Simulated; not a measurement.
# CuEuO2, PBE: a self-consistent calculation at fixed positions

Program: an electronic-structure code (development build), plane waves with its own PAW datasets. The cell is strained, with displaced atoms. It was generated, and needn't be a real material.

## Input

Lengths are in Å, energies in eV and positions fractional. Keys for the starting density, mixing and convergence are left out.

```yaml
crystal:
  lattice:
    - [1.810663, 3.136388, -0.012588]
    - [-1.830015, 3.147561, -0.007696]
    - [-0.001217, -2.113006, 5.707338]
  atoms:
    - { symbol: Cu, position: [0.029424, 0.950928, 0.010123], spin: 1.0 }
    - { symbol: Eu, position: [0.508325, 0.513598, 0.479644], spin: -7.0 }
    - { symbol: O, position: [0.033967, 0.169774, 0.334139] }
    - { symbol: O, position: [0.895144, 0.914721, 0.699872] }
kpoints:
  mp_grid: { grid: [6, 6, 3], shift: [0.5, 0.5, 0.0] }
magnetization:
  spin_polarized: true
scf:
  occupations: { method: fermi_dirac }
  lower_state_search: "off"
hamiltonian:
  pseudopotentials: { kind: paw }
  xc: pbe
basis:
  ecutwfc: 420
```

## Result

- Free energy: -16528.9025 eV per cell, -4132.2256 eV per atom (its zero depends on the PAW datasets)
- Energy extrapolated to zero smearing: -16528.8386 eV per cell
- Valence electrons: 48
- k-points at the start of the run: 54
- Spin: collinear
- Total spin moment of the cell: about -6.0 μB

Electrons near each atom are the smooth valence density's integral over a sphere (radii in Å: Cu 1.40, Eu 1.40, O 0.95). The spheres may overlap, only waves up to 11 Å⁻¹ are summed, and the values aren't ionic charges. The spin moments are the program's own, from other spheres that don't overlap.

| Atom | Electrons | Spin moment, μB |
|---|---|---|
| Cu 1 | 18.96 | 0.09 |
| Eu 2 | 15.01 | -5.83 |
| O 3 | 5.78 | 0.08 |
| O 4 | 5.67 | 0.10 |

Long-wave Fourier components of the smooth valence density, as its integral over the cell times exp(-iG·r), in electrons:

| h k l | d, Å | Re | Im |
|---|---|---|---|
| 0 0 1 | 5.700 | -1.10 | -2.34 |
| 0 1 0 | 3.106 | 10.3 | 3.61 |
| 1 1 -1 | 3.094 | 11.6 | 5.78 |
| 1 0 0 | 3.087 | 12.7 | -0.36 |
| 0 1 -1 | 2.964 | 26.0 | 2.68 |
| 1 0 -1 | 2.954 | 23.7 | -3.37 |
| 1 1 0 | 2.943 | 26.6 | 0.34 |
| 0 0 2 | 2.850 | 17.4 | 1.77 |
| 1 1 -2 | 2.540 | 13.3 | -1.07 |
| 0 1 1 | 2.539 | 14.2 | 6.30 |
| 1 0 1 | 2.525 | 15.1 | -3.35 |
| 0 1 -2 | 2.321 | -2.75 | 8.25 |
| 1 0 -2 | 2.320 | -0.42 | -1.34 |
| 1 1 1 | 2.306 | -1.86 | 1.84 |

This state isn't known to be the ground state.
